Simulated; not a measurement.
# La2S, PBE: a self-consistent calculation at fixed positions

Program: an electronic-structure code (development build), plane waves with its own PAW datasets. The cell is a known structure type with other elements put in, at an estimated volume. It was generated, and needn't be a real material.

## Input

Lengths are in Å, energies in eV and positions fractional. Keys for the starting density, mixing and convergence are left out.

```yaml
crystal:
  lattice:
    - [0.0, 3.544875, 3.544875]
    - [3.544875, 0.0, 3.544875]
    - [3.544875, 3.544875, 0.0]
  atoms:
    - { symbol: La, position: [0.25, 0.25, 0.25] }
    - { symbol: La, position: [0.75, 0.75, 0.75] }
    - { symbol: S, position: [0.0, 0.0, 0.0] }
kpoints:
  mp_grid: { grid: [5, 5, 5], shift: [0.0, 0.0, 0.0] }
magnetization:
  spin_polarized: false
scf:
  occupations: { method: fermi_dirac }
  lower_state_search: "off"
hamiltonian:
  pseudopotentials: { kind: paw }
  xc: pbe
basis:
  ecutwfc: 420
```

## Result

- Free energy: -13405.4600 eV per cell, -4468.4867 eV per atom (its zero depends on the PAW datasets)
- Energy extrapolated to zero smearing: -13405.3948 eV per cell
- Valence electrons: 28
- k-points at the start of the run: 10
- Spin: not polarised

Electrons near each atom are the smooth valence density's integral over a sphere (radii in Å: La 1.40, S 1.32). The spheres may overlap, only waves up to 11 Å⁻¹ are summed, and the values aren't ionic charges.

| Atom | Electrons |
|---|---|
| La 1 | 8.30 |
| La 2 | 8.30 |
| S 3 | 5.36 |

Long-wave Fourier components of the smooth valence density, as its integral over the cell times exp(-iG·r), in electrons:

| h k l | d, Å | Re | Im |
|---|---|---|---|
| 0 0 1 | 4.093 | 3.81 | 0.00 |
| 0 1 0 | 4.093 | 3.81 | 0.00 |
| 1 0 0 | 4.093 | 3.81 | 0.00 |
| 1 1 1 | 4.093 | 3.81 | 0.00 |
| 0 1 1 | 3.545 | -6.82 | 0.00 |
| 1 0 1 | 3.545 | -6.82 | 0.00 |
| 1 1 0 | 3.545 | -6.82 | 0.00 |
| 0 1 -1 | 2.507 | 7.38 | 0.00 |
| 1 0 -1 | 2.507 | 7.38 | 0.00 |
| 1 1 2 | 2.507 | 7.38 | 0.00 |
| 1 2 1 | 2.507 | 7.38 | 0.00 |
| 1 -1 0 | 2.507 | 7.38 | 0.00 |
| 2 1 1 | 2.507 | 7.38 | 0.00 |
| 0 1 2 | 2.138 | 0.98 | 0.00 |

This state isn't known to be the ground state.
